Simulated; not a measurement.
# Cr3Al12, PBE: a self-consistent calculation at fixed positions

Program: an electronic-structure code (development build), plane waves with its own PAW datasets. The cell is strained, with displaced atoms. It was generated, and needn't be a real material.

## Input

Lengths are in Å, energies in eV and positions fractional. Keys for the starting density, mixing and convergence are left out.

```yaml
crystal:
  lattice:
    - [5.178285, 0.014908, -0.009665]
    - [2.563975, -8.737407, 0.028774]
    - [0.931952, 0.022061, -4.972245]
  atoms:
    - { symbol: Cr, position: [0.270294, 0.27684, 0.163095] }
    - { symbol: Cr, position: [0.562714, 0.744045, 0.130139] }
    - { symbol: Al, position: [0.244342, 0.026269, 0.013021] }
    - { symbol: Cr, position: [0.760622, 0.004422, 0.880708] }
    - { symbol: Al, position: [0.666556, 0.9852, 0.344459] }
    - { symbol: Al, position: [0.831615, 0.235094, 0.066404] }
    - { symbol: Al, position: [0.048636, 0.755479, 0.124003] }
    - { symbol: Al, position: [0.458618, 0.250337, 0.678315] }
    - { symbol: Al, position: [0.72886, 0.766958, 0.750049] }
    - { symbol: Al, position: [0.038446, 0.116755, 0.513723] }
    - { symbol: Al, position: [0.168773, 0.857311, 0.555966] }
    - { symbol: Al, position: [0.874485, 0.476054, 0.396694] }
    - { symbol: Al, position: [0.294004, 0.528056, 0.431477] }
    - { symbol: Al, position: [0.947251, 0.491946, 0.934433] }
    - { symbol: Al, position: [0.429409, 0.488361, 0.977129] }
kpoints:
  mp_grid: { grid: [4, 2, 4], shift: [0.0, 0.5, 0.5] }
magnetization:
  spin_polarized: false
scf:
  occupations: { method: fermi_dirac }
  lower_state_search: "off"
hamiltonian:
  pseudopotentials: { kind: paw }
  xc: pbe
basis:
  ecutwfc: 420
```

## Result

- Free energy: -16580.1259 eV per cell, -1105.3417 eV per atom (its zero depends on the PAW datasets)
- Energy extrapolated to zero smearing: -16580.0127 eV per cell
- Valence electrons: 78
- k-points at the start of the run: 16
- Spin: not polarised

Electrons near each atom are the smooth valence density's integral over a sphere (radii in Å: Cr 1.40, Al 1.40). The spheres may overlap, only waves up to 11 Å⁻¹ are summed, and the values aren't ionic charges.

| Atom | Electrons |
|---|---|
| Cr 1 | 13.79 |
| Cr 2 | 13.75 |
| Al 3 | 2.40 |
| Cr 4 | 13.87 |
| Al 5 | 2.35 |
| Al 6 | 2.44 |
| Al 7 | 2.38 |
| Al 8 | 2.21 |
| Al 9 | 2.87 |
| Al 10 | 2.43 |
| Al 11 | 2.37 |
| Al 12 | 2.35 |
| Al 13 | 2.37 |
| Al 14 | 2.53 |
| Al 15 | 2.54 |

Long-wave Fourier components of the smooth valence density, as its integral over the cell times exp(-iG·r), in electrons:

| h k l | d, Å | Re | Im |
|---|---|---|---|
| 0 1 0 | 8.745 | 9.60 | -0.35 |
| 0 0 1 | 4.970 | 23.2 | -11.1 |
| 1 0 0 | 4.891 | -8.73 | 4.18 |
| 1 1 0 | 4.880 | -13.5 | 5.03 |
| 0 2 0 | 4.372 | -8.33 | 2.52 |
| 0 1 -1 | 4.336 | 6.70 | -8.20 |
| 0 1 1 | 4.307 | 4.64 | 11.1 |
| 1 0 1 | 3.852 | -20.3 | 13.3 |
| 1 -1 0 | 3.841 | 15.7 | 20.1 |
| 1 1 1 | 3.837 | -19.1 | 13.2 |
| 1 2 0 | 3.825 | 15.8 | 15.0 |
| 0 2 -1 | 3.296 | -7.22 | -19.9 |
| 1 -1 1 | 3.279 | 9.10 | 3.25 |
| 0 2 1 | 3.270 | -2.39 | 21.2 |

This state isn't known to be the ground state.
